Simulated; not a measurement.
# Pd8In4K2, a composed functional: a self-consistent calculation at fixed positions

Program: an electronic-structure code (development build), plane waves with its own PAW datasets. The cell is a known structure type with other elements put in, at an estimated volume. It was generated, and needn't be a real material.

## Input

Lengths are in Å, energies in eV and positions fractional. Keys for the starting density, mixing and convergence are left out.

```yaml
crystal:
  lattice:
    - [-4.186529, 4.186529, 4.042059]
    - [4.186529, -4.186529, 4.042059]
    - [4.186529, 4.186529, -4.042059]
  atoms:
    - { symbol: Pd, position: [0.98457, 0.48457, 0.79966] }
    - { symbol: Pd, position: [0.48457, 0.68491, 0.5] }
    - { symbol: Pd, position: [0.68491, 0.18491, 0.20034] }
    - { symbol: Pd, position: [0.18491, 0.98457, 0.5] }
    - { symbol: Pd, position: [0.51543, 0.31509, 0.5] }
    - { symbol: Pd, position: [0.01543, 0.51543, 0.20034] }
    - { symbol: Pd, position: [0.81509, 0.01543, 0.5] }
    - { symbol: Pd, position: [0.31509, 0.81509, 0.79966] }
    - { symbol: In, position: [0.6466, 0.1466, 0.7932] }
    - { symbol: In, position: [0.1466, 0.3534, 0.5] }
    - { symbol: In, position: [0.3534, 0.8534, 0.2068] }
    - { symbol: In, position: [0.8534, 0.6466, 0.5] }
    - { symbol: K, position: [0.25, 0.25, 0.0] }
    - { symbol: K, position: [0.75, 0.75, 0.0] }
kpoints:
  mp_grid: { grid: [3, 3, 3], shift: [0.0, 0.0, 0.0] }
magnetization:
  spin_polarized: false
scf:
  occupations: { method: fermi_dirac }
  lower_state_search: "off"
hamiltonian:
  pseudopotentials: { kind: paw }
  xc: { exchange: b88, correlation: lda }
basis:
  ecutwfc: 420
```

## Result

- Free energy: -82161.6306 eV per cell, -5868.6879 eV per atom (its zero depends on the PAW datasets)
- Energy extrapolated to zero smearing: -82161.5812 eV per cell
- Valence electrons: 214
- k-points at the start of the run: 6
- Spin: not polarised

Electrons near each atom are the smooth valence density's integral over a sphere (radii in Å: Pd 1.40, In 1.40, K 1.40). The spheres may overlap, only waves up to 11 Å⁻¹ are summed, and the values aren't ionic charges.

| Atom | Electrons |
|---|---|
| Pd 1 | 17.40 |
| Pd 2 | 17.40 |
| Pd 3 | 17.40 |
| Pd 4 | 17.40 |
| Pd 5 | 17.40 |
| Pd 6 | 17.40 |
| Pd 7 | 17.40 |
| Pd 8 | 17.40 |
| In 9 | 11.61 |
| In 10 | 11.61 |
| In 11 | 11.61 |
| In 12 | 11.61 |
| K 13 | 7.90 |
| K 14 | 7.90 |

Long-wave Fourier components of the smooth valence density, as its integral over the cell times exp(-iG·r), in electrons:

| h k l | d, Å | Re | Im |
|---|---|---|---|
| 0 0 1 | 5.921 | -45.7 | 0.00 |
| 1 -1 0 | 5.921 | -45.7 | 0.00 |
| 1 -1 1 | 4.186 | -32.8 | 0.00 |
| 1 -1 -1 | 4.186 | -32.8 | 0.00 |
| 1 1 -1 | 4.042 | -29.9 | 0.00 |
| 0 1 1 | 3.398 | -14.4 | 0.00 |
| 0 1 -2 | 3.398 | 14.4 | 0.00 |
| 1 0 1 | 3.398 | 14.4 | 0.00 |
| 1 0 -2 | 3.398 | -14.4 | 0.00 |
| 1 -2 0 | 3.398 | 14.4 | 0.00 |
| 1 -2 1 | 3.398 | -14.4 | 0.00 |
| 2 -1 0 | 3.398 | -14.4 | 0.00 |
| 2 -1 -1 | 3.398 | 14.4 | 0.00 |
| 0 2 -1 | 3.338 | -6.24 | 0.00 |

This state isn't known to be the ground state.
